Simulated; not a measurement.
# LuSnSi2O6, PBEsol: a self-consistent calculation at fixed positions

Program: an electronic-structure code (development build), plane waves with its own PAW datasets. The cell is a known structure type with other elements put in, at an estimated volume. It was generated, and needn't be a real material.

## Input

Lengths are in Å, energies in eV and positions fractional. Keys for the starting density, mixing and convergence are left out.

```yaml
crystal:
  lattice:
    - [2.517427, 4.36031, 0.0]
    - [-2.517427, 4.36031, 0.0]
    - [-2.517427, 1.453433, 5.555129]
  atoms:
    - { symbol: Lu, position: [0.0, 0.0, 0.0] }
    - { symbol: Sn, position: [0.5, 0.0, 0.5] }
    - { symbol: Si, position: [0.2395, 0.521, 0.7185] }
    - { symbol: Si, position: [0.7605, 0.479, 0.2815] }
    - { symbol: O, position: [0.508, 0.219, 0.7251] }
    - { symbol: O, position: [0.273, 0.7829, 0.7251] }
    - { symbol: O, position: [0.9441, 0.5479, 0.7251] }
    - { symbol: O, position: [0.492, 0.781, 0.2749] }
    - { symbol: O, position: [0.727, 0.2171, 0.2749] }
    - { symbol: O, position: [0.0559, 0.4521, 0.2749] }
kpoints:
  mp_grid: { grid: [4, 5, 3], shift: [0.5, 0.5, 0.0] }
magnetization:
  spin_polarized: false
scf:
  occupations: { method: gaussian, width: 0.1463 }
  lower_state_search: "off"
hamiltonian:
  pseudopotentials: { kind: paw }
  xc: pbesol
total_charge: -1
basis:
  ecutwfc: 420
```

## Result

- Free energy: -25153.5393 eV per cell, -2515.3539 eV per atom (its zero depends on the PAW datasets)
- Energy extrapolated to zero smearing: -25153.5110 eV per cell
- Valence electrons: 84
- k-points at the start of the run: 30
- Spin: not polarised

Electrons near each atom are the smooth valence density's integral over a sphere (radii in Å: Lu 1.40, Sn 1.40, Si 1.40, O 0.95). The spheres may overlap, only waves up to 11 Å⁻¹ are summed, and the values aren't ionic charges.

| Atom | Electrons |
|---|---|
| Lu 1 | 22.89 |
| Sn 2 | 12.81 |
| Si 3 | 9.58 |
| Si 4 | 9.58 |
| O 5 | 6.02 |
| O 6 | 6.02 |
| O 7 | 6.02 |
| O 8 | 6.02 |
| O 9 | 6.02 |
| O 10 | 6.02 |

Long-wave Fourier components of the smooth valence density, as its integral over the cell times exp(-iG·r), in electrons:

| h k l | d, Å | Re | Im |
|---|---|---|---|
| 0 0 1 | 5.555 | 4.12 | 0.00 |
| 1 1 0 | 4.218 | 7.95 | 0.00 |
| 0 1 1 | 4.218 | 7.95 | 0.00 |
| 1 0 0 | 4.218 | 7.95 | 0.00 |
| 0 1 0 | 3.863 | 20.0 | 0.00 |
| 1 1 1 | 3.863 | 20.0 | 0.00 |
| 1 0 -1 | 3.863 | 20.0 | 0.00 |
| 0 1 2 | 3.012 | 33.0 | 0.00 |
| 1 0 1 | 3.012 | 33.0 | 0.00 |
| 1 1 -1 | 3.012 | 33.0 | 0.00 |
| 0 0 2 | 2.778 | -1.84 | 0.00 |
| 0 1 -1 | 2.648 | 12.1 | 0.00 |
| 1 0 -2 | 2.648 | 12.1 | 0.00 |
| 1 1 2 | 2.648 | 12.2 | 0.00 |

This state isn't known to be the ground state.
